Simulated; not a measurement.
# Si4Ag4Gd2, PBE: a self-consistent calculation at fixed positions

Program: an electronic-structure code (development build), plane waves with its own PAW datasets. The cell is a slab in vacuum. It was generated, and needn't be a real material.

## Input

Lengths are in Å, energies in eV and positions fractional. Keys for the starting density, mixing and convergence are left out.

```yaml
crystal:
  lattice:
    - [4.26405, 0.0, 0.0]
    - [0.010411, -4.337527, 0.0]
    - [0.0, 0.0, 21.857309]
  atoms:
    - { symbol: Si, position: [0.289412, 0.678163, 0.153146] }
    - { symbol: Si, position: [0.843454, 0.193756, 0.40206] }
    - { symbol: Si, position: [0.327777, 0.683296, 0.025419] }
    - { symbol: Si, position: [0.859209, 0.15884, 0.276902] }
    - { symbol: Ag, position: [0.333277, 0.193602, 0.217499] }
    - { symbol: Ag, position: [0.856984, 0.700006, 0.463839] }
    - { symbol: Ag, position: [0.814102, 0.667952, 0.213583] }
    - { symbol: Ag, position: [0.399476, 0.196451, 0.463369] }
    - { symbol: Gd, position: [0.846395, 0.208904, 0.090817] }
    - { symbol: Gd, position: [0.346821, 0.697323, 0.331854] }
kpoints:
  mp_grid: { grid: [4, 4, 1], shift: [0.0, 0.0, 0.0] }
magnetization:
  spin_polarized: false
scf:
  occupations: { method: fermi_dirac }
  lower_state_search: "off"
hamiltonian:
  pseudopotentials: { kind: paw }
  xc: pbe
basis:
  ecutwfc: 420
```

## Result

- Free energy: -51555.7110 eV per cell, -5155.5711 eV per atom (its zero depends on the PAW datasets)
- Energy extrapolated to zero smearing: -51554.7982 eV per cell
- Valence electrons: 128
- k-points at the start of the run: 10
- Spin: not polarised

Electrons near each atom are the smooth valence density's integral over a sphere (radii in Å: Si 1.40, Ag 1.40, Gd 1.40). The spheres may overlap, only waves up to 11 Å⁻¹ are summed, and the values aren't ionic charges.

| Atom | Electrons |
|---|---|
| Si 1 | 3.34 |
| Si 2 | 3.36 |
| Si 3 | 2.80 |
| Si 4 | 3.38 |
| Ag 5 | 18.31 |
| Ag 6 | 18.04 |
| Ag 7 | 18.31 |
| Ag 8 | 18.09 |
| Gd 9 | 15.71 |
| Gd 10 | 15.75 |

Long-wave Fourier components of the smooth valence density, as its integral over the cell times exp(-iG·r), in electrons:

| h k l | d, Å | Re | Im |
|---|---|---|---|
| 0 0 1 | 21.857 | -20.1 | -80.3 |
| 0 0 2 | 10.929 | -2.12 | 0.02 |
| 0 0 3 | 7.286 | -32.5 | -12.3 |
| 0 0 4 | 5.464 | 25.2 | 27.4 |
| 0 0 5 | 4.372 | -3.55 | -36.2 |
| 0 1 0 | 4.338 | -2.77 | -1.10 |
| 1 0 0 | 4.264 | -3.49 | 3.24 |
| 0 1 1 | 4.255 | 3.71 | -8.69 |
| 0 1 -1 | 4.255 | -0.08 | -15.3 |
| 1 0 1 | 4.185 | 8.53 | 10.8 |
| 1 0 -1 | 4.185 | 11.7 | 3.94 |
| 0 1 2 | 4.032 | -12.6 | -11.2 |
| 0 1 -2 | 4.032 | 21.4 | -5.00 |
| 1 0 2 | 3.972 | 18.3 | -1.51 |

This state isn't known to be the ground state.
